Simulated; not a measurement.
# Pt4As8, r2SCAN: a self-consistent calculation at fixed positions

Program: an electronic-structure code (development build), plane waves with its own PAW datasets. The cell matches entry 9016130 of the Crystallography Open Database, at 0.986 times its volume per atom.

## Input

Lengths are in Å, energies in eV and positions fractional. Keys for the starting density, mixing and convergence are left out.

```yaml
crystal:
  lattice:
    - [5.93812023, 0.0, 0.0]
    - [0.0, 5.93812023, 0.0]
    - [0.0, 0.0, 5.93812023]
  atoms:
    - { symbol: Pt, position: [0.0, 0.0, 0.0] }
    - { symbol: Pt, position: [0.5, 0.0, 0.5] }
    - { symbol: Pt, position: [0.5, 0.5, 0.0] }
    - { symbol: Pt, position: [0.0, 0.5, 0.5] }
    - { symbol: As, position: [0.383, 0.383, 0.383] }
    - { symbol: As, position: [0.117, 0.617, 0.883] }
    - { symbol: As, position: [0.883, 0.117, 0.617] }
    - { symbol: As, position: [0.617, 0.883, 0.117] }
    - { symbol: As, position: [0.617, 0.617, 0.617] }
    - { symbol: As, position: [0.883, 0.383, 0.117] }
    - { symbol: As, position: [0.117, 0.883, 0.383] }
    - { symbol: As, position: [0.383, 0.117, 0.883] }
kpoints:
  mp_grid: { grid: [3, 3, 3], shift: [0.5, 0.5, 0.5] }
magnetization:
  spin_polarized: false
scf:
  occupations: { method: gaussian, width: 0.0667 }
  lower_state_search: "off"
hamiltonian:
  pseudopotentials: { kind: paw }
  xc: r2scan
basis:
  ecutwfc: 500
```

## Result

- Free energy: -89070.8205 eV per cell, -7422.5684 eV per atom (its zero depends on the PAW datasets)
- Energy extrapolated to zero smearing: -89070.8205 eV per cell
- Valence electrons: 192
- k-points at the start of the run: 4
- Spin: not polarised

Electrons near each atom are the smooth valence density's integral over a sphere (radii in Å: Pt 1.40, As 1.40). The spheres may overlap, only waves up to 11 Å⁻¹ are summed, and the values aren't ionic charges.

| Atom | Electrons |
|---|---|
| Pt 1 | 17.35 |
| Pt 2 | 17.35 |
| Pt 3 | 17.35 |
| Pt 4 | 17.35 |
| As 5 | 14.34 |
| As 6 | 14.34 |
| As 7 | 14.34 |
| As 8 | 14.34 |
| As 9 | 14.34 |
| As 10 | 14.34 |
| As 11 | 14.34 |
| As 12 | 14.34 |

Long-wave Fourier components of the smooth valence density, as its integral over the cell times exp(-iG·r), in electrons:

| h k l | d, Å | Re | Im |
|---|---|---|---|
| 1 1 1 | 3.428 | 13.0 | 0.00 |
| 1 1 -1 | 3.428 | 13.0 | 0.00 |
| 1 -1 1 | 3.428 | 13.0 | 0.00 |
| 1 -1 -1 | 3.428 | 13.0 | 0.00 |
| 0 0 2 | 2.969 | 51.1 | 0.00 |
| 0 2 0 | 2.969 | 51.1 | 0.00 |
| 2 0 0 | 2.969 | 51.1 | 0.00 |
| 0 2 1 | 2.656 | 49.1 | 0.00 |
| 0 2 -1 | 2.656 | -49.1 | 0.00 |
| 1 0 2 | 2.656 | 49.1 | 0.00 |
| 1 0 -2 | 2.656 | -49.1 | 0.00 |
| 2 1 0 | 2.656 | 49.1 | 0.00 |
| 2 -1 0 | 2.656 | -49.1 | 0.00 |
| 1 1 2 | 2.424 | -33.9 | 0.00 |

This state isn't known to be the ground state.
